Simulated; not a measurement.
# Ag3Fe3Te6, a composed functional: a self-consistent calculation at fixed positions

Program: an electronic-structure code (development build), plane waves with its own PAW datasets. The cell is disordered. It was generated, and needn't be a real material.

## Input

Lengths are in Å, energies in eV and positions fractional. Keys for the starting density, mixing and convergence are left out.

```yaml
crystal:
  lattice:
    - [7.072075, -2.021994, -0.064969]
    - [0.403838, 6.159249, 0.665402]
    - [0.975266, 0.954563, 7.211282]
  atoms:
    - { symbol: Ag, position: [0.480512, 0.692747, 0.49111] }
    - { symbol: Fe, position: [0.191571, 0.972663, 0.446553] }
    - { symbol: Fe, position: [0.831362, 0.926111, 0.664892] }
    - { symbol: Fe, position: [0.009687, 0.492207, 0.560003] }
    - { symbol: Te, position: [0.657822, 0.428799, 0.804781] }
    - { symbol: Te, position: [0.236947, 0.197821, 0.756271] }
    - { symbol: Te, position: [0.462135, 0.509122, 0.14302] }
    - { symbol: Te, position: [0.811834, 0.896859, 0.073381] }
    - { symbol: Te, position: [0.164657, 0.595819, 0.896851] }
    - { symbol: Te, position: [0.957997, 0.263809, 0.257141] }
    - { symbol: Ag, position: [0.423691, 0.996747, 0.086823] }
    - { symbol: Ag, position: [0.578561, 0.208874, 0.483394] }
kpoints:
  mp_grid: { grid: [3, 3, 3], shift: [0.0, 0.5, 0.5] }
magnetization:
  spin_polarized: false
scf:
  occupations: { method: fermi_dirac, width: 0.1325 }
  lower_state_search: "off"
hamiltonian:
  pseudopotentials: { kind: paw }
  xc:
    exchange: { pbe: { weight: 1.0, kappa: 0.981, mu: 0.2671 } }
    correlation: pbesol
basis:
  ecutwfc: 420
```

## Result

- Free energy: -78639.1368 eV per cell, -6553.2614 eV per atom (its zero depends on the PAW datasets)
- Energy extrapolated to zero smearing: -78638.4933 eV per cell
- Valence electrons: 201
- k-points at the start of the run: 14
- Spin: not polarised

Electrons near each atom are the smooth valence density's integral over a sphere (radii in Å: Ag 1.40, Fe 1.40, Te 1.40). The spheres may overlap, only waves up to 11 Å⁻¹ are summed, and the values aren't ionic charges.

| Atom | Electrons |
|---|---|
| Ag 1 | 17.90 |
| Fe 2 | 15.05 |
| Fe 3 | 15.00 |
| Fe 4 | 15.07 |
| Te 5 | 14.02 |
| Te 6 | 13.99 |
| Te 7 | 14.04 |
| Te 8 | 13.99 |
| Te 9 | 14.00 |
| Te 10 | 14.01 |
| Ag 11 | 17.93 |
| Ag 12 | 17.94 |

Long-wave Fourier components of the smooth valence density, as its integral over the cell times exp(-iG·r), in electrons:

| h k l | d, Å | Re | Im |
|---|---|---|---|
| 1 0 0 | 7.117 | -14.8 | -4.69 |
| 0 0 1 | 7.047 | -17.8 | 6.04 |
| 0 1 0 | 5.847 | 5.09 | -7.42 |
| 1 0 1 | 5.406 | -6.26 | 10.8 |
| 0 1 1 | 5.241 | -2.67 | -6.77 |
| 1 -1 0 | 5.165 | 0.04 | 4.32 |
| 1 0 -1 | 4.686 | -2.06 | -14.7 |
| 1 -1 -1 | 4.459 | -4.50 | -4.29 |
| 1 1 0 | 4.066 | 2.04 | -1.03 |
| 1 1 1 | 4.017 | -27.6 | 4.41 |
| 0 1 -1 | 4.004 | -0.76 | 19.1 |
| 1 -1 1 | 3.924 | 19.5 | 13.0 |
| 2 0 0 | 3.558 | 17.3 | 0.82 |
| 0 0 2 | 3.524 | 24.3 | -19.6 |

This state isn't known to be the ground state.
